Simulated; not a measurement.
# GaHSnBa, PBE0: a self-consistent calculation at fixed positions

Program: an electronic-structure code (development build), plane waves with its own PAW datasets. The cell matches entry 4124025 of the Crystallography Open Database, at 0.961 times its volume per atom.

## Input

Lengths are in Å, energies in eV and positions fractional. Keys for the starting density, mixing and convergence are left out.

```yaml
crystal:
  lattice:
    - [4.53136486, 0.0, 0.0]
    - [-2.26568243, 3.92427803, 0.0]
    - [0.0, 0.0, 5.35475591]
  atoms:
    - { symbol: Ga, position: [0.6667, 0.3333, 0.5877] }
    - { symbol: H, position: [0.6667, 0.3333, 0.9092] }
    - { symbol: Sn, position: [0.3333, 0.6667, 0.4594] }
    - { symbol: Ba, position: [0.0, 0.0, 0.0] }
kpoints:
  mp_grid: { grid: [3, 3, 2], shift: [0, 0, 0] }
magnetization:
  spin_polarized: false
scf:
  occupations: { method: gaussian, width: 0.0382 }
hamiltonian:
  pseudopotentials: { kind: paw }
  xc: pbe0
basis:
  ecutwfc: 420
```

## Result

The hybrid ran on the mesh above. Its free energy and density were then corrected to a 5×5×4 mesh, by adding the change that a PBE run showed between the two meshes.

- Free energy: -15782.5970 eV per cell, -3945.6493 eV per atom (its zero depends on the PAW datasets)
- Valence electrons: 38
- k-points at the start of the run: 8
- Spin: not polarised

Electrons near each atom are the smooth valence density's integral over a sphere (radii in Å: Ga 1.40, H 0.66, Sn 1.40, Ba 1.40). The spheres may overlap, only waves up to 11 Å⁻¹ are summed, and the values aren't ionic charges.

| Atom | Electrons |
|---|---|
| Ga 1 | 12.07 |
| H 2 | 0.68 |
| Sn 3 | 12.37 |
| Ba 4 | 7.33 |

Long-wave Fourier components of the smooth valence density, as its integral over the cell times exp(-iG·r), in electrons:

| h k l | d, Å | Re | Im |
|---|---|---|---|
| 0 0 1 | 5.355 | -13.3 | 3.51 |
| 1 0 0 | 3.924 | -5.56 | 0.96 |
| 0 1 0 | 3.924 | -5.56 | -0.96 |
| 1 -1 0 | 3.924 | -5.57 | -0.96 |
| 0 1 1 | 3.165 | 18.0 | -2.35 |
| 0 1 -1 | 3.165 | 5.03 | 0.73 |
| 1 0 1 | 3.165 | 5.03 | -0.73 |
| 1 0 -1 | 3.165 | 18.0 | 2.35 |
| 1 -1 1 | 3.165 | 18.0 | -2.35 |
| 1 -1 -1 | 3.165 | 5.04 | 0.73 |
| 0 0 2 | 2.677 | 13.1 | -3.44 |
| 1 1 0 | 2.266 | 15.9 | 0.00 |
| 1 -2 0 | 2.266 | 15.9 | 0.00 |
| 2 -1 0 | 2.266 | 15.9 | 0.00 |

This state isn't known to be the ground state.
